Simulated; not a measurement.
# Nb6S8, r2SCAN: a self-consistent calculation at fixed positions

Program: an electronic-structure code (development build), plane waves with its own PAW datasets. The cell is a known structure type with other elements put in, at an estimated volume. It was generated, and needn't be a real material.

## Input

Lengths are in Å, energies in eV and positions fractional. Keys for the starting density, mixing and convergence are left out.

```yaml
crystal:
  lattice:
    - [9.332529, 0.0, 0.0]
    - [-4.666264, 8.082207, 0.0]
    - [0.0, 0.0, 3.381225]
  atoms:
    - { symbol: Nb, position: [0.4874, 0.1216, 0.25] }
    - { symbol: Nb, position: [0.3658, 0.4874, 0.75] }
    - { symbol: Nb, position: [0.8784, 0.3658, 0.25] }
    - { symbol: Nb, position: [0.5126, 0.8784, 0.75] }
    - { symbol: Nb, position: [0.6342, 0.5126, 0.25] }
    - { symbol: Nb, position: [0.1216, 0.6342, 0.75] }
    - { symbol: S, position: [0.3474, 0.2971, 0.25] }
    - { symbol: S, position: [0.0503, 0.3474, 0.75] }
    - { symbol: S, position: [0.7029, 0.0503, 0.25] }
    - { symbol: S, position: [0.6526, 0.7029, 0.75] }
    - { symbol: S, position: [0.9497, 0.6526, 0.25] }
    - { symbol: S, position: [0.2971, 0.9497, 0.75] }
    - { symbol: S, position: [0.3333, 0.6666, 0.25] }
    - { symbol: S, position: [0.6667, 0.3333, 0.75] }
kpoints:
  mp_grid: { grid: [3, 3, 5], shift: [0.0, 0.0, 0.0] }
magnetization:
  spin_polarized: false
scf:
  occupations: { method: fermi_dirac }
  lower_state_search: "off"
hamiltonian:
  pseudopotentials: { kind: paw }
  xc: r2scan
basis:
  ecutwfc: 500
```

## Result

- Free energy: -34645.7919 eV per cell, -2474.6994 eV per atom (its zero depends on the PAW datasets)
- Energy extrapolated to zero smearing: -34645.7226 eV per cell
- Valence electrons: 126
- k-points at the start of the run: 15
- Spin: not polarised

Electrons near each atom are the smooth valence density's integral over a sphere (radii in Å: Nb 1.40, S 1.32). The spheres may overlap, only waves up to 11 Å⁻¹ are summed, and the values aren't ionic charges.

| Atom | Electrons |
|---|---|
| Nb 1 | 11.71 |
| Nb 2 | 11.71 |
| Nb 3 | 11.71 |
| Nb 4 | 11.71 |
| Nb 5 | 11.71 |
| Nb 6 | 11.71 |
| S 7 | 5.69 |
| S 8 | 5.68 |
| S 9 | 5.69 |
| S 10 | 5.69 |
| S 11 | 5.68 |
| S 12 | 5.69 |
| S 13 | 5.85 |
| S 14 | 5.85 |

Long-wave Fourier components of the smooth valence density, as its integral over the cell times exp(-iG·r), in electrons:

| h k l | d, Å | Re | Im |
|---|---|---|---|
| 1 0 0 | 8.082 | -26.4 | 0.00 |
| 0 1 0 | 8.082 | -26.4 | 0.00 |
| 1 -1 0 | 8.082 | -26.4 | 0.00 |
| 1 1 0 | 4.666 | -6.10 | 0.00 |
| 2 -1 0 | 4.666 | -6.10 | 0.00 |
| 1 -2 0 | 4.666 | -6.10 | -0.01 |
| 2 0 0 | 4.041 | 9.86 | 0.00 |
| 0 2 0 | 4.041 | 9.87 | 0.00 |
| 2 -2 0 | 4.041 | 9.87 | 0.00 |
| 1 0 1 | 3.119 | 16.9 | 0.00 |
| 1 0 -1 | 3.119 | -16.9 | 0.00 |
| 0 1 1 | 3.119 | -16.9 | 0.00 |
| 0 1 -1 | 3.119 | 16.9 | 0.00 |
| 1 -1 1 | 3.119 | -16.9 | 0.00 |

This state isn't known to be the ground state.
